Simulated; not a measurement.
# SbZn, PBEsol: a self-consistent calculation at fixed positions

Program: an electronic-structure code (development build), plane waves with its own PAW datasets. The system is an isolated atom, molecule or cluster in a periodic box.

## Input

Lengths are in Å, energies in eV and positions fractional. Keys for the starting density, mixing and convergence are left out.

```yaml
crystal:
  lattice:
    - [10.456353, 0.0, 0.0]
    - [0.0, 11.668131, 0.0]
    - [0.0, 0.0, 9.667279]
  atoms:
    - { symbol: Sb, position: [0.859449, 0.753856, 0.304092] }
    - { symbol: Zn, position: [0.679047, 0.963436, 0.278989] }
kpoints:
  mp_grid: { grid: [1, 1, 1], shift: [0.0, 0.0, 0.0] }
magnetization:
  spin_polarized: false
scf:
  occupations: { method: cold, width: 0.2873 }
  lower_state_search: "off"
hamiltonian:
  pseudopotentials: { kind: paw }
  xc: pbesol
basis:
  ecutwfc: 420
```

## Result

- Free energy: -9683.8705 eV per cell, -4841.9353 eV per atom (its zero depends on the PAW datasets)
- Energy extrapolated to zero smearing: -9683.7865 eV per cell
- Valence electrons: 27
- k-points at the start of the run: 1
- Spin: not polarised

Electrons near each atom are the smooth valence density's integral over a sphere (radii in Å: Sb 1.40, Zn 1.40). The spheres may overlap, only waves up to 11 Å⁻¹ are summed, and the values aren't ionic charges.

| Atom | Electrons |
|---|---|
| Sb 1 | 12.83 |
| Zn 2 | 10.78 |

Long-wave Fourier components of the smooth valence density, as its integral over the cell times exp(-iG·r), in electrons:

| h k l | d, Å | Re | Im |
|---|---|---|---|
| 0 1 0 | 11.668 | 11.6 | 17.1 |
| 1 0 0 | 10.456 | 4.12 | 21.4 |
| 0 0 1 | 9.667 | -6.76 | -24.5 |
| 1 1 0 | 7.787 | -17.3 | 17.6 |
| 1 -1 0 | 7.787 | 8.51 | 2.47 |
| 0 1 1 | 7.444 | 13.2 | -15.9 |
| 0 1 -1 | 7.444 | -17.3 | 5.97 |
| 1 0 1 | 7.098 | 17.6 | -8.59 |
| 1 0 -1 | 7.098 | -21.5 | -1.92 |
| 1 1 1 | 6.064 | 20.5 | 11.4 |
| 1 1 -1 | 6.064 | -11.7 | -20.0 |
| 1 -1 1 | 6.064 | -0.14 | -6.65 |
| 1 -1 -1 | 6.064 | -5.84 | 8.09 |
| 0 2 0 | 5.834 | -3.20 | 5.42 |

This state isn't known to be the ground state.
